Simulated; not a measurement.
# Be16H16, r2SCAN: a self-consistent calculation at fixed positions

Program: an electronic-structure code (development build), plane waves with its own PAW datasets. The cell is a slab in vacuum. It was generated, and needn't be a real material.

## Input

Lengths are in Å, energies in eV and positions fractional. Keys for the starting density, mixing and convergence are left out.

```yaml
crystal:
  lattice:
    - [3.74352, 0.0, 0.0]
    - [0.012499, 3.733634, 0.0]
    - [0.0, 0.0, 30.82314417]
  atoms:
    - { symbol: Be, position: [0.199321, 0.124587, 0.3436922] }
    - { symbol: Be, position: [0.109841, 0.122708, 0.46437524] }
    - { symbol: Be, position: [0.205446, 0.122131, 0.58605569] }
    - { symbol: Be, position: [0.219962, 0.127329, 0.70027086] }
    - { symbol: Be, position: [0.877768, 0.627946, 0.36416486] }
    - { symbol: Be, position: [0.908295, 0.612887, 0.48200313] }
    - { symbol: Be, position: [0.917452, 0.610268, 0.60946208] }
    - { symbol: Be, position: [0.92914, 0.592414, 0.7242332] }
    - { symbol: Be, position: [0.396551, 0.81624, 0.27901186] }
    - { symbol: Be, position: [0.385063, 0.837119, 0.39801637] }
    - { symbol: Be, position: [0.427661, 0.875689, 0.52218497] }
    - { symbol: Be, position: [0.331885, 0.839233, 0.64736908] }
    - { symbol: Be, position: [0.613041, 0.330412, 0.30334482] }
    - { symbol: Be, position: [0.690801, 0.360753, 0.4269723] }
    - { symbol: Be, position: [0.694949, 0.333893, 0.54954554] }
    - { symbol: Be, position: [0.661142, 0.31616, 0.66984972] }
    - { symbol: H, position: [0.810527, 0.893131, 0.2999301] }
    - { symbol: H, position: [0.84591, 0.841248, 0.41959104] }
    - { symbol: H, position: [0.865708, 0.895588, 0.54930834] }
    - { symbol: H, position: [0.843198, 0.766415, 0.66214807] }
    - { symbol: H, position: [0.112489, 0.365805, 0.27576681] }
    - { symbol: H, position: [0.137163, 0.356992, 0.40039498] }
    - { symbol: H, position: [0.143624, 0.393324, 0.52619187] }
    - { symbol: H, position: [0.234102, 0.307341, 0.65403709] }
    - { symbol: H, position: [0.68236, 0.15808, 0.35956331] }
    - { symbol: H, position: [0.691623, 0.190425, 0.48602897] }
    - { symbol: H, position: [0.675093, 0.215281, 0.61080293] }
    - { symbol: H, position: [0.715865, 0.162698, 0.72407506] }
    - { symbol: H, position: [0.34755, 0.720906, 0.33699372] }
    - { symbol: H, position: [0.337787, 0.705246, 0.45681443] }
    - { symbol: H, position: [0.361042, 0.648666, 0.58941028] }
    - { symbol: H, position: [0.369339, 0.657611, 0.70782591] }
kpoints:
  mp_grid: { grid: [5, 5, 1], shift: [0.5, 0.0, 0.0] }
magnetization:
  spin_polarized: false
scf:
  occupations: { method: fermi_dirac }
  lower_state_search: "off"
hamiltonian:
  pseudopotentials: { kind: paw }
  xc: r2scan
efield:
  axis: 3
  dipole_correction: true
  amplitude: 0.213
basis:
  ecutwfc: 500
```

## Result

- Free energy: -1722.2935 eV per cell, -53.8217 eV per atom (its zero depends on the PAW datasets)
- Energy extrapolated to zero smearing: -1722.1697 eV per cell
- Valence electrons: 48
- k-points at the start of the run: 13
- Spin: not polarised

Electrons near each atom are the smooth valence density's integral over a sphere (radii in Å: Be 1.31, H 0.66). The spheres may overlap, only waves up to 11 Å⁻¹ are summed, and the values aren't ionic charges.

| Atom | Electrons |
|---|---|
| Be 1 | 2.07 |
| Be 2 | 2.08 |
| Be 3 | 1.98 |
| Be 4 | 2.19 |
| Be 5 | 1.98 |
| Be 6 | 2.13 |
| Be 7 | 2.05 |
| Be 8 | 1.64 |
| Be 9 | 1.64 |
| Be 10 | 1.98 |
| Be 11 | 1.83 |
| Be 12 | 2.14 |
| Be 13 | 1.93 |
| Be 14 | 1.99 |
| Be 15 | 1.99 |
| Be 16 | 2.18 |
| H 17 | 0.60 |
| H 18 | 0.60 |
| H 19 | 0.60 |
| H 20 | 0.61 |
| H 21 | 0.53 |
| H 22 | 0.60 |
| H 23 | 0.59 |
| H 24 | 0.66 |
| H 25 | 0.60 |
| H 26 | 0.61 |
| H 27 | 0.61 |
| H 28 | 0.58 |
| H 29 | 0.63 |
| H 30 | 0.60 |
| H 31 | 0.59 |
| H 32 | 0.60 |

Long-wave Fourier components of the smooth valence density, as its integral over the cell times exp(-iG·r), in electrons:

| h k l | d, Å | Re | Im |
|---|---|---|---|
| 0 0 1 | 30.823 | -31.1 | 0.88 |
| 0 0 2 | 15.412 | 0.82 | -0.42 |
| 0 0 3 | 10.274 | 10.7 | -0.67 |
| 0 0 4 | 7.706 | -1.97 | 0.91 |
| 0 0 5 | 6.165 | -5.41 | -0.22 |
| 0 0 6 | 5.137 | 1.71 | -0.29 |
| 0 0 7 | 4.403 | 3.19 | 0.13 |
| 0 0 8 | 3.853 | -1.55 | 0.21 |
| 1 0 0 | 3.744 | 0.34 | -0.07 |
| 0 1 0 | 3.734 | -0.15 | -0.64 |
| 1 0 1 | 3.716 | -0.49 | 0.11 |
| 1 0 -1 | 3.716 | -0.63 | -0.49 |
| 0 1 1 | 3.707 | 0.62 | -0.12 |
| 0 1 -1 | 3.707 | -0.64 | 0.72 |

This state isn't known to be the ground state.
